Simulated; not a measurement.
# Cs2Cl6TlBr, a composed functional: a self-consistent calculation at fixed positions

Program: an electronic-structure code (development build), plane waves with its own PAW datasets. The cell is a crystal's, with a point defect. It was generated, and needn't be a real material.

## Input

Lengths are in Å, energies in eV and positions fractional. Keys for the starting density, mixing and convergence are left out.

```yaml
crystal:
  lattice:
    - [0.049312, 5.339487, 5.461015]
    - [5.545148, 0.066237, 5.444091]
    - [5.682849, 5.460263, -0.071464]
  atoms:
    - { symbol: Cs, position: [0.242451, 0.290603, 0.224528] }
    - { symbol: Cs, position: [0.736986, 0.761857, 0.754753] }
    - { symbol: Cl, position: [0.771648, 0.220299, 0.246905] }
    - { symbol: Cl, position: [0.216766, 0.761508, 0.258578] }
    - { symbol: Cl, position: [0.234025, 0.746321, 0.786842] }
    - { symbol: Cl, position: [0.739865, 0.250228, 0.769118] }
    - { symbol: Cl, position: [0.2245, 0.239736, 0.762166] }
    - { symbol: Cl, position: [0.785592, 0.761763, 0.251152] }
    - { symbol: Tl, position: [0.008263, 0.981071, 0.007433] }
    - { symbol: Br, position: [0.563859, 0.577422, 0.505663] }
kpoints:
  mp_grid: { grid: [3, 3, 3], shift: [0.5, 0.5, 0.0] }
magnetization:
  spin_polarized: false
scf:
  occupations: { method: gaussian, width: 0.0802 }
  lower_state_search: "off"
hamiltonian:
  pseudopotentials: { kind: paw }
  xc: { exchange: r2scan, correlation: pbe }
basis:
  ecutwfc: 500
```

## Result

- Free energy: -32132.9502 eV per cell, -3213.2950 eV per atom (its zero depends on the PAW datasets)
- Energy extrapolated to zero smearing: -32132.9472 eV per cell
- Valence electrons: 80
- k-points at the start of the run: 14
- Spin: not polarised

Electrons near each atom are the smooth valence density's integral over a sphere (radii in Å: Cs 1.40, Cl 1.28, Tl 1.40, Br 1.40). The spheres may overlap, only waves up to 11 Å⁻¹ are summed, and the values aren't ionic charges.

| Atom | Electrons |
|---|---|
| Cs 1 | 6.69 |
| Cs 2 | 6.68 |
| Cl 3 | 6.21 |
| Cl 4 | 6.24 |
| Cl 5 | 6.24 |
| Cl 6 | 6.19 |
| Cl 7 | 6.21 |
| Cl 8 | 6.30 |
| Tl 9 | 11.24 |
| Br 10 | 6.02 |

Long-wave Fourier components of the smooth valence density, as its integral over the cell times exp(-iG·r), in electrons:

| h k l | d, Å | Re | Im |
|---|---|---|---|
| 0 0 1 | 6.453 | 8.86 | -0.42 |
| 1 1 1 | 6.343 | 12.3 | 4.11 |
| 1 0 0 | 6.265 | 10.0 | 1.50 |
| 0 1 0 | 6.243 | 6.85 | 3.94 |
| 0 1 1 | 5.586 | 14.2 | -2.58 |
| 1 1 0 | 5.488 | 13.4 | 0.39 |
| 1 0 1 | 5.364 | 14.1 | -7.53 |
| 1 0 -1 | 3.946 | 12.3 | -0.38 |
| 1 1 2 | 3.937 | 10.5 | -2.41 |
| 1 2 1 | 3.884 | 8.92 | -4.80 |
| 0 1 -1 | 3.855 | 11.1 | -1.26 |
| 2 1 1 | 3.818 | 9.94 | -4.58 |
| 1 -1 0 | 3.805 | 11.6 | 0.19 |
| 0 1 2 | 3.401 | 1.63 | 2.31 |

This state isn't known to be the ground state.
